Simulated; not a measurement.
# Lu3Pd3Tl3, PBEsol: a self-consistent calculation at fixed positions

Program: an electronic-structure code (development build), plane waves with its own PAW datasets. The cell is a known structure type with other elements put in, at an estimated volume. It was generated, and needn't be a real material.

## Input

Lengths are in Å, energies in eV and positions fractional. Keys for the starting density, mixing and convergence are left out.

```yaml
crystal:
  lattice:
    - [7.537589, 0.0, 0.0]
    - [-3.768795, 6.527744, 0.0]
    - [0.0, 0.0, 3.718944]
  atoms:
    - { symbol: Lu, position: [0.585, 0.0, 0.5] }
    - { symbol: Lu, position: [0.415, 0.415, 0.5] }
    - { symbol: Lu, position: [0.0, 0.585, 0.5] }
    - { symbol: Pd, position: [0.0, 0.0, 0.5] }
    - { symbol: Tl, position: [0.245, 0.0, 0.0] }
    - { symbol: Tl, position: [0.755, 0.755, 0.0] }
    - { symbol: Tl, position: [0.0, 0.245, 0.0] }
    - { symbol: Pd, position: [0.3333, 0.6667, 0.0] }
    - { symbol: Pd, position: [0.6667, 0.3333, 0.0] }
kpoints:
  mp_grid: { grid: [3, 3, 5], shift: [0.0, 0.0, 0.0] }
magnetization:
  spin_polarized: false
scf:
  occupations: { method: fermi_dirac, width: 0.0204 }
  lower_state_search: "off"
hamiltonian:
  pseudopotentials: { kind: paw }
  xc: pbesol
basis:
  ecutwfc: 420
```

## Result

- Free energy: -98446.5817 eV per cell, -10938.5091 eV per atom (its zero depends on the PAW datasets)
- Energy extrapolated to zero smearing: -98446.5724 eV per cell
- Valence electrons: 168
- k-points at the start of the run: 12
- Spin: not polarised

Electrons near each atom are the smooth valence density's integral over a sphere (radii in Å: Lu 1.40, Pd 1.40, Tl 1.40). The spheres may overlap, only waves up to 11 Å⁻¹ are summed, and the values aren't ionic charges.

| Atom | Electrons |
|---|---|
| Lu 1 | 22.87 |
| Lu 2 | 22.87 |
| Lu 3 | 22.87 |
| Pd 4 | 17.70 |
| Tl 5 | 11.57 |
| Tl 6 | 11.57 |
| Tl 7 | 11.57 |
| Pd 8 | 17.39 |
| Pd 9 | 17.39 |

Long-wave Fourier components of the smooth valence density, as its integral over the cell times exp(-iG·r), in electrons:

| h k l | d, Å | Re | Im |
|---|---|---|---|
| 1 -1 0 | 6.528 | -4.48 | 0.00 |
| 0 1 0 | 6.528 | -4.46 | 0.00 |
| 1 0 0 | 6.528 | -4.46 | 0.00 |
| 1 -2 0 | 3.769 | 8.83 | 19.9 |
| 2 -1 0 | 3.769 | 8.83 | -19.9 |
| 1 1 0 | 3.769 | 8.83 | 19.9 |
| 0 0 1 | 3.719 | -18.6 | 0.00 |
| 2 -2 0 | 3.264 | 27.8 | 0.00 |
| 0 2 0 | 3.264 | 27.8 | 0.00 |
| 2 0 0 | 3.264 | 27.8 | 0.00 |
| 1 -1 1 | 3.231 | -3.90 | 0.00 |
| 1 -1 -1 | 3.231 | -3.90 | 0.00 |
| 0 1 1 | 3.231 | -3.89 | 0.00 |
| 0 1 -1 | 3.231 | -3.89 | 0.00 |

This state isn't known to be the ground state.
